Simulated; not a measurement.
# F6Ti2K2, r2SCAN: a self-consistent calculation at fixed positions

Program: an electronic-structure code (development build), plane waves with its own PAW datasets. The cell is a known structure type with other elements put in, at an estimated volume. It was generated, and needn't be a real material.

## Input

Lengths are in Å, energies in eV and positions fractional. Keys for the starting density, mixing and convergence are left out.

```yaml
crystal:
  lattice:
    - [-3.08533561, 3.08533561, 4.08942686]
    - [3.08533561, -3.08533561, 4.08942686]
    - [3.08533561, 3.08533561, -4.08942686]
  atoms:
    - { symbol: F, position: [0.75, 0.25, 0.5] }
    - { symbol: F, position: [0.25, 0.75, 0.5] }
    - { symbol: Ti, position: [0.5, 0.0, 0.5] }
    - { symbol: Ti, position: [0.0, 0.5, 0.5] }
    - { symbol: K, position: [0.25, 0.25, 0.0] }
    - { symbol: K, position: [0.75, 0.75, 0.0] }
    - { symbol: F, position: [0.732, 0.232, 0.964] }
    - { symbol: F, position: [0.232, 0.268, 0.5] }
    - { symbol: F, position: [0.268, 0.768, 0.036] }
    - { symbol: F, position: [0.768, 0.732, 0.5] }
kpoints:
  mp_grid: { grid: [4, 4, 4], shift: [0.0, 0.0, 0.0] }
magnetization:
  spin_polarized: false
scf:
  occupations: { method: fermi_dirac }
  lower_state_search: "off"
hamiltonian:
  pseudopotentials: { kind: paw }
  xc: r2scan
basis:
  ecutwfc: 500
```

## Result

- Free energy: -12963.5127 eV per cell, -1296.3513 eV per atom (its zero depends on the PAW datasets)
- Energy extrapolated to zero smearing: -12963.3130 eV per cell
- Valence electrons: 84
- k-points at the start of the run: 13
- Spin: not polarised

Electrons near each atom are the smooth valence density's integral over a sphere (radii in Å: F 0.96, Ti 1.40, K 1.40). The spheres may overlap, only waves up to 11 Å⁻¹ are summed, and the values aren't ionic charges.

| Atom | Electrons |
|---|---|
| F 1 | 6.77 |
| F 2 | 6.77 |
| Ti 3 | 11.11 |
| Ti 4 | 11.11 |
| K 5 | 7.80 |
| K 6 | 7.80 |
| F 7 | 6.74 |
| F 8 | 6.74 |
| F 9 | 6.74 |
| F 10 | 6.74 |

Long-wave Fourier components of the smooth valence density, as its integral over the cell times exp(-iG·r), in electrons:

| h k l | d, Å | Re | Im |
|---|---|---|---|
| 0 0 1 | 4.363 | -18.2 | 0.00 |
| 1 -1 0 | 4.363 | -18.2 | 0.00 |
| 1 1 -1 | 4.089 | 17.6 | 0.00 |
| 1 -1 1 | 3.085 | 14.6 | 0.00 |
| 1 -1 -1 | 3.085 | 14.6 | 0.00 |
| 0 2 -1 | 2.984 | -13.9 | 0.00 |
| 1 1 0 | 2.984 | -13.9 | 0.00 |
| 1 1 -2 | 2.984 | -13.9 | 0.00 |
| 2 0 -1 | 2.984 | -13.9 | 0.00 |
| 1 0 1 | 2.615 | -4.50 | 0.00 |
| 0 1 1 | 2.615 | 4.50 | 0.00 |
| 0 1 -2 | 2.615 | -4.50 | 0.00 |
| 1 0 -2 | 2.615 | 4.50 | 0.00 |
| 1 -2 0 | 2.615 | -4.50 | 0.00 |

This state isn't known to be the ground state.
